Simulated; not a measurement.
# Ge4I2Tb2, PBE: a self-consistent calculation at fixed positions

Program: an electronic-structure code (development build), plane waves with its own PAW datasets. The cell is a known structure type with other elements put in, then strained and with its atoms displaced. It was generated, and needn't be a real material.

## Input

Lengths are in Å, energies in eV and positions fractional. Keys for the starting density, mixing and convergence are left out.

```yaml
crystal:
  lattice:
    - [4.700201, -0.00716, 0.020813]
    - [2.364358, -9.264589, -0.041379]
    - [-0.020424, -0.025521, -4.567342]
  atoms:
    - { symbol: Ge, position: [0.464967, 0.095827, 0.763246] }
    - { symbol: Ge, position: [0.551022, 0.8992, 0.25139] }
    - { symbol: Ge, position: [0.740164, 0.505072, 0.757689] }
    - { symbol: Ge, position: [0.249795, 0.495148, 0.250491] }
    - { symbol: I, position: [0.295721, 0.368032, 0.74804] }
    - { symbol: I, position: [0.682993, 0.626372, 0.249622] }
    - { symbol: Tb, position: [0.10809, 0.783297, 0.758737] }
    - { symbol: Tb, position: [0.893563, 0.210218, 0.255925] }
kpoints:
  mp_grid: { grid: [4, 2, 4], shift: [0.5, 0.5, 0.0] }
magnetization:
  spin_polarized: false
scf:
  occupations: { method: fermi_dirac }
  lower_state_search: "off"
hamiltonian:
  pseudopotentials: { kind: paw }
  xc: pbe
basis:
  ecutwfc: 420
```

## Result

- Free energy: -52077.6913 eV per cell, -6509.7114 eV per atom (its zero depends on the PAW datasets)
- Energy extrapolated to zero smearing: -52076.8106 eV per cell
- Valence electrons: 128
- k-points at the start of the run: 16
- Spin: not polarised

Electrons near each atom are the smooth valence density's integral over a sphere (radii in Å: Ge 1.40, I 1.40, Tb 1.40). The spheres may overlap, only waves up to 11 Å⁻¹ are summed, and the values aren't ionic charges.

| Atom | Electrons |
|---|---|
| Ge 1 | 12.81 |
| Ge 2 | 12.81 |
| Ge 3 | 13.21 |
| Ge 4 | 13.19 |
| I 5 | 15.37 |
| I 6 | 15.40 |
| Tb 7 | 16.74 |
| Tb 8 | 16.75 |

Long-wave Fourier components of the smooth valence density, as its integral over the cell times exp(-iG·r), in electrons:

| h k l | d, Å | Re | Im |
|---|---|---|---|
| 0 1 0 | 9.261 | -18.7 | 0.14 |
| 0 2 0 | 4.630 | 3.03 | -0.93 |
| 0 0 1 | 4.567 | 1.54 | -0.05 |
| 1 1 0 | 4.559 | -10.2 | 0.14 |
| 1 0 0 | 4.552 | -9.09 | 0.37 |
| 0 1 1 | 4.114 | 3.23 | 0.77 |
| 0 1 -1 | 4.078 | -2.64 | 0.89 |
| 1 2 0 | 3.745 | -0.60 | 2.13 |
| 1 -1 0 | 3.734 | -2.18 | 2.30 |
| 0 2 1 | 3.270 | -11.4 | -1.18 |
| 1 0 -1 | 3.243 | -21.1 | -0.63 |
| 1 1 -1 | 3.236 | 20.5 | 1.35 |
| 0 2 -1 | 3.233 | 12.3 | 0.04 |
| 1 1 1 | 3.217 | -21.3 | -0.56 |

This state isn't known to be the ground state.
